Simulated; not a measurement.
# Se8Cu4Sm4, PBE: a self-consistent calculation at fixed positions

Program: an electronic-structure code (development build), plane waves with its own PAW datasets. The cell is disordered. It was generated, and needn't be a real material.

## Input

Lengths are in Å, energies in eV and positions fractional. Keys for the starting density, mixing and convergence are left out.

```yaml
crystal:
  lattice:
    - [6.408422, -1.357063, -0.013827]
    - [-0.219645, 7.517848, -1.306116]
    - [1.388422, -0.131892, 7.621409]
  atoms:
    - { symbol: Se, position: [0.879189, 0.462324, 0.773688] }
    - { symbol: Se, position: [0.192976, 0.05698, 0.900998] }
    - { symbol: Se, position: [0.731687, 0.122079, 0.757961] }
    - { symbol: Se, position: [0.506743, 0.050317, 0.047162] }
    - { symbol: Cu, position: [0.898262, 0.238736, 0.051472] }
    - { symbol: Cu, position: [0.14017, 0.223242, 0.652199] }
    - { symbol: Cu, position: [0.504214, 0.565254, 0.584641] }
    - { symbol: Cu, position: [0.643057, 0.805689, 0.164158] }
    - { symbol: Sm, position: [0.90984, 0.85013, 0.468149] }
    - { symbol: Sm, position: [0.256637, 0.66452, 0.95812] }
    - { symbol: Sm, position: [0.124356, 0.455698, 0.369413] }
    - { symbol: Sm, position: [0.59739, 0.182159, 0.424242] }
    - { symbol: Se, position: [0.476022, 0.342576, 0.814539] }
    - { symbol: Se, position: [0.321796, 0.873436, 0.606241] }
    - { symbol: Se, position: [0.725619, 0.507713, 0.229508] }
    - { symbol: Se, position: [0.874269, 0.800185, 0.851855] }
kpoints:
  mp_grid: { grid: [3, 3, 3], shift: [0.0, 0.5, 0.0] }
magnetization:
  spin_polarized: false
scf:
  occupations: { method: fermi_dirac }
  lower_state_search: "off"
hamiltonian:
  pseudopotentials: { kind: paw }
  xc: pbe
basis:
  ecutwfc: 420
```

## Result

- Free energy: -103216.7711 eV per cell, -6451.0482 eV per atom (its zero depends on the PAW datasets)
- Energy extrapolated to zero smearing: -103215.0955 eV per cell
- Valence electrons: 268
- k-points at the start of the run: 14
- Spin: not polarised

Electrons near each atom are the smooth valence density's integral over a sphere (radii in Å: Se 1.40, Cu 1.40, Sm 1.40). The spheres may overlap, only waves up to 11 Å⁻¹ are summed, and the values aren't ionic charges.

| Atom | Electrons |
|---|---|
| Se 1 | 15.10 |
| Se 2 | 15.14 |
| Se 3 | 15.24 |
| Se 4 | 15.15 |
| Cu 5 | 18.41 |
| Cu 6 | 18.46 |
| Cu 7 | 18.29 |
| Cu 8 | 18.35 |
| Sm 9 | 13.71 |
| Sm 10 | 13.71 |
| Sm 11 | 13.67 |
| Sm 12 | 13.72 |
| Se 13 | 15.16 |
| Se 14 | 15.01 |
| Se 15 | 14.99 |
| Se 16 | 15.08 |

Long-wave Fourier components of the smooth valence density, as its integral over the cell times exp(-iG·r), in electrons:

| h k l | d, Å | Re | Im |
|---|---|---|---|
| 0 0 1 | 7.533 | 12.2 | 40.7 |
| 0 1 0 | 7.335 | 3.63 | -15.4 |
| 1 0 0 | 6.310 | -7.15 | 24.1 |
| 0 1 -1 | 5.720 | -1.15 | -13.4 |
| 1 -1 0 | 5.358 | -0.96 | 4.28 |
| 1 0 1 | 5.206 | 32.2 | 23.5 |
| 1 -1 1 | 4.940 | -4.26 | 15.4 |
| 0 1 1 | 4.888 | 36.9 | 3.76 |
| 1 0 -1 | 4.537 | -20.6 | 4.23 |
| 1 1 0 | 4.362 | -4.11 | -14.6 |
| 1 -1 -1 | 3.954 | -33.4 | -12.0 |
| 1 1 1 | 3.780 | -8.88 | 14.6 |
| 1 1 -1 | 3.769 | -6.47 | -30.1 |
| 0 0 2 | 3.766 | 0.74 | -9.20 |

This state isn't known to be the ground state.
